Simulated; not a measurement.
# Ca7N2Cu3, r2SCAN: a self-consistent calculation at fixed positions

Program: an electronic-structure code (development build), plane waves with its own PAW datasets. The cell is a slab in vacuum. It was generated, and needn't be a real material.

## Input

Lengths are in Å, energies in eV and positions fractional. Keys for the starting density, mixing and convergence are left out.

```yaml
crystal:
  lattice:
    - [4.523338, 0.0, 0.0]
    - [-0.089232, 11.997221, 0.0]
    - [0.0, 0.0, 21.11511835]
  atoms:
    - { symbol: Ca, position: [0.983902, 0.963465, 0.48664809] }
    - { symbol: "N", position: [0.971387, 0.168955, 0.50701677] }
    - { symbol: "N", position: [0.977355, 0.762028, 0.46701208] }
    - { symbol: Ca, position: [0.965818, 0.733824, 0.56951087] }
    - { symbol: Ca, position: [0.006433, 0.189396, 0.40255517] }
    - { symbol: Ca, position: [0.99139, 0.348645, 0.53713013] }
    - { symbol: Ca, position: [0.999733, 0.588051, 0.44366929] }
    - { symbol: Cu, position: [0.468316, 0.533505, 0.55195217] }
    - { symbol: Cu, position: [0.503155, 0.405089, 0.42938477] }
    - { symbol: Cu, position: [0.457874, 0.930461, 0.59744483] }
    - { symbol: Ca, position: [0.487315, 0.158763, 0.5104483] }
    - { symbol: Ca, position: [0.501956, 0.775269, 0.45988618] }
kpoints:
  mp_grid: { grid: [4, 2, 1], shift: [0.5, 0.5, 0.0] }
magnetization:
  spin_polarized: false
scf:
  occupations: { method: cold, width: 0.0339 }
  lower_state_search: "off"
hamiltonian:
  pseudopotentials: { kind: paw }
  xc: r2scan
efield:
  axis: 3
  dipole_correction: true
basis:
  ecutwfc: 500
```

## Result

- Free energy: -33413.9036 eV per cell, -2784.4920 eV per atom (its zero depends on the PAW datasets)
- Energy extrapolated to zero smearing: -33413.9046 eV per cell
- Valence electrons: 137
- k-points at the start of the run: 4
- Spin: not polarised

Electrons near each atom are the smooth valence density's integral over a sphere (radii in Å: Ca 1.40, N 1.02, Cu 1.40). The spheres may overlap, only waves up to 11 Å⁻¹ are summed, and the values aren't ionic charges.

| Atom | Electrons |
|---|---|
| Ca 1 | 8.49 |
| N 2 | 4.87 |
| N 3 | 4.92 |
| Ca 4 | 8.54 |
| Ca 5 | 8.49 |
| Ca 6 | 8.50 |
| Ca 7 | 8.61 |
| Cu 8 | 18.19 |
| Cu 9 | 18.17 |
| Cu 10 | 18.15 |
| Ca 11 | 8.66 |
| Ca 12 | 8.65 |

Long-wave Fourier components of the smooth valence density, as its integral over the cell times exp(-iG·r), in electrons:

| h k l | d, Å | Re | Im |
|---|---|---|---|
| 0 0 1 | 21.115 | -125 | 2.74 |
| 0 1 0 | 11.997 | -9.14 | 3.39 |
| 0 0 2 | 10.558 | 93.7 | -4.36 |
| 0 1 1 | 10.431 | -1.78 | 5.82 |
| 0 1 -1 | 10.431 | 21.2 | -11.7 |
| 0 1 2 | 7.926 | 7.35 | -12.1 |
| 0 1 -2 | 7.926 | -28.6 | 15.3 |
| 0 0 3 | 7.038 | -52.8 | 4.12 |
| 0 1 3 | 6.071 | -6.90 | 13.1 |
| 0 1 -3 | 6.071 | 26.3 | -12.1 |
| 0 2 0 | 5.999 | 10.3 | 11.3 |
| 0 2 1 | 5.770 | -12.0 | 0.06 |
| 0 2 -1 | 5.770 | -5.37 | -17.8 |
| 0 0 4 | 5.279 | 13.7 | -2.07 |

This state isn't known to be the ground state.
